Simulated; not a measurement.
# ClO4GeLi, r2SCAN: a self-consistent calculation at fixed positions

Program: an electronic-structure code (development build), plane waves with its own PAW datasets. The cell is a known structure type with other elements put in, at an estimated volume, with no exact symmetry. It was generated, and needn't be a real material.

## Input

Lengths are in Å, energies in eV and positions fractional. Keys for the starting density, mixing and convergence are left out.

```yaml
crystal:
  lattice:
    - [0.03772809, 4.79183207, 0.07310493]
    - [4.82131817, 0.03772809, -0.01447961]
    - [2.440622, 2.35874517, -3.61623513]
  atoms:
    - { symbol: Cl, position: [0.726878, 0.268995, 0.480624] }
    - { symbol: O, position: [0.490656, 0.353853, 0.665771] }
    - { symbol: O, position: [0.691525, 0.196015, 0.251479] }
    - { symbol: O, position: [0.792736, 0.900833, 0.770904] }
    - { symbol: O, position: [0.053812, 0.566048, 0.21649] }
    - { symbol: Ge, position: [0.98312, 0.001711, 0.984753] }
    - { symbol: Li, position: [0.504686, 0.501725, 0.994468] }
kpoints:
  mp_grid: { grid: [5, 5, 5], shift: [0.0, 0.0, 0.5] }
magnetization:
  spin_polarized: false
scf:
  occupations: { method: gaussian, width: 0.0607 }
  lower_state_search: "off"
hamiltonian:
  pseudopotentials: { kind: paw }
  xc: r2scan
basis:
  ecutwfc: 500
```

## Result

- Free energy: -7851.3453 eV per cell, -1121.6208 eV per atom (its zero depends on the PAW datasets)
- Energy extrapolated to zero smearing: -7851.3453 eV per cell
- Valence electrons: 48
- k-points at the start of the run: 63
- Spin: not polarised

Electrons near each atom are the smooth valence density's integral over a sphere (radii in Å: Cl 1.28, O 0.95, Ge 1.40, Li 1.40). The spheres may overlap, only waves up to 11 Å⁻¹ are summed, and the values aren't ionic charges.

| Atom | Electrons |
|---|---|
| Cl 1 | 10.43 |
| O 2 | 6.31 |
| O 3 | 6.12 |
| O 4 | 5.80 |
| O 5 | 5.90 |
| Ge 6 | 13.35 |
| Li 7 | 3.62 |

Long-wave Fourier components of the smooth valence density, as its integral over the cell times exp(-iG·r), in electrons:

| h k l | d, Å | Re | Im |
|---|---|---|---|
| 1 0 0 | 4.060 | 7.68 | 13.3 |
| 0 1 1 | 4.033 | 7.59 | 12.6 |
| 0 1 0 | 4.009 | 6.50 | -8.08 |
| 1 0 1 | 3.947 | 11.7 | -7.32 |
| 0 0 1 | 3.644 | 7.83 | 0.20 |
| 1 1 1 | 3.425 | 4.37 | 0.89 |
| 1 -1 0 | 3.371 | 5.96 | -0.72 |
| 1 1 0 | 2.518 | 13.6 | 12.9 |
| 1 -1 -1 | 2.507 | 11.5 | -10.9 |
| 1 1 2 | 2.474 | 14.9 | -8.22 |
| 1 -1 1 | 2.443 | 10.2 | 16.9 |
| 0 2 1 | 2.410 | 1.70 | -0.84 |
| 2 0 1 | 2.395 | 2.92 | 2.63 |
| 1 0 -1 | 2.194 | 9.95 | 2.62 |

This state isn't known to be the ground state.
